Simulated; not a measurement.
# RuZnSn, r2SCAN: a self-consistent calculation at fixed positions

Program: an electronic-structure code (development build), plane waves with its own PAW datasets. The cell is a known structure type with other elements put in, then strained and with its atoms displaced. It was generated, and needn't be a real material.

## Input

Lengths are in Å, energies in eV and positions fractional. Keys for the starting density, mixing and convergence are left out.

```yaml
crystal:
  lattice:
    - [0.095277, 2.90289, 2.917044]
    - [2.937382, 0.093809, 2.918512]
    - [3.001564, 2.968541, 0.029626]
  atoms:
    - { symbol: Ru, position: [0.505934, 0.48215, 0.534263] }
    - { symbol: Zn, position: [0.259787, 0.20407, 0.26791] }
    - { symbol: Sn, position: [0.017155, 0.979239, 0.970088] }
kpoints:
  mp_grid: { grid: [6, 6, 5], shift: [0.0, 0.5, 0.5] }
magnetization:
  spin_polarized: false
scf:
  occupations: { method: fermi_dirac }
  lower_state_search: "off"
hamiltonian:
  pseudopotentials: { kind: paw }
  xc: r2scan
basis:
  ecutwfc: 500
```

## Result

- Free energy: -15253.5036 eV per cell, -5084.5012 eV per atom (its zero depends on the PAW datasets)
- Energy extrapolated to zero smearing: -15253.4786 eV per cell
- Valence electrons: 42
- k-points at the start of the run: 90
- Spin: not polarised

Electrons near each atom are the smooth valence density's integral over a sphere (radii in Å: Ru 1.40, Zn 1.40, Sn 1.40). The spheres may overlap, only waves up to 11 Å⁻¹ are summed, and the values aren't ionic charges.

| Atom | Electrons |
|---|---|
| Ru 1 | 15.33 |
| Zn 2 | 12.16 |
| Sn 3 | 12.56 |

Long-wave Fourier components of the smooth valence density, as its integral over the cell times exp(-iG·r), in electrons:

| h k l | d, Å | Re | Im |
|---|---|---|---|
| 1 1 1 | 3.437 | -2.93 | 12.5 |
| 0 0 1 | 3.391 | -2.71 | -4.91 |
| 0 1 0 | 3.292 | 0.78 | -8.53 |
| 1 0 0 | 3.291 | -2.34 | -9.40 |
| 0 1 1 | 2.918 | 8.75 | 0.01 |
| 1 1 0 | 2.903 | 9.20 | -1.01 |
| 1 0 1 | 2.885 | 8.75 | -0.30 |
| 1 1 2 | 2.111 | 17.7 | -0.03 |
| 1 2 1 | 2.069 | 17.3 | 4.22 |
| 2 1 1 | 2.056 | 17.9 | -0.18 |
| 1 0 -1 | 2.048 | 17.5 | -0.16 |
| 0 1 -1 | 2.037 | 16.9 | 4.14 |
| 1 -1 0 | 1.998 | 16.7 | -4.27 |
| 1 2 2 | 1.791 | 0.91 | -2.09 |

This state isn't known to be the ground state.
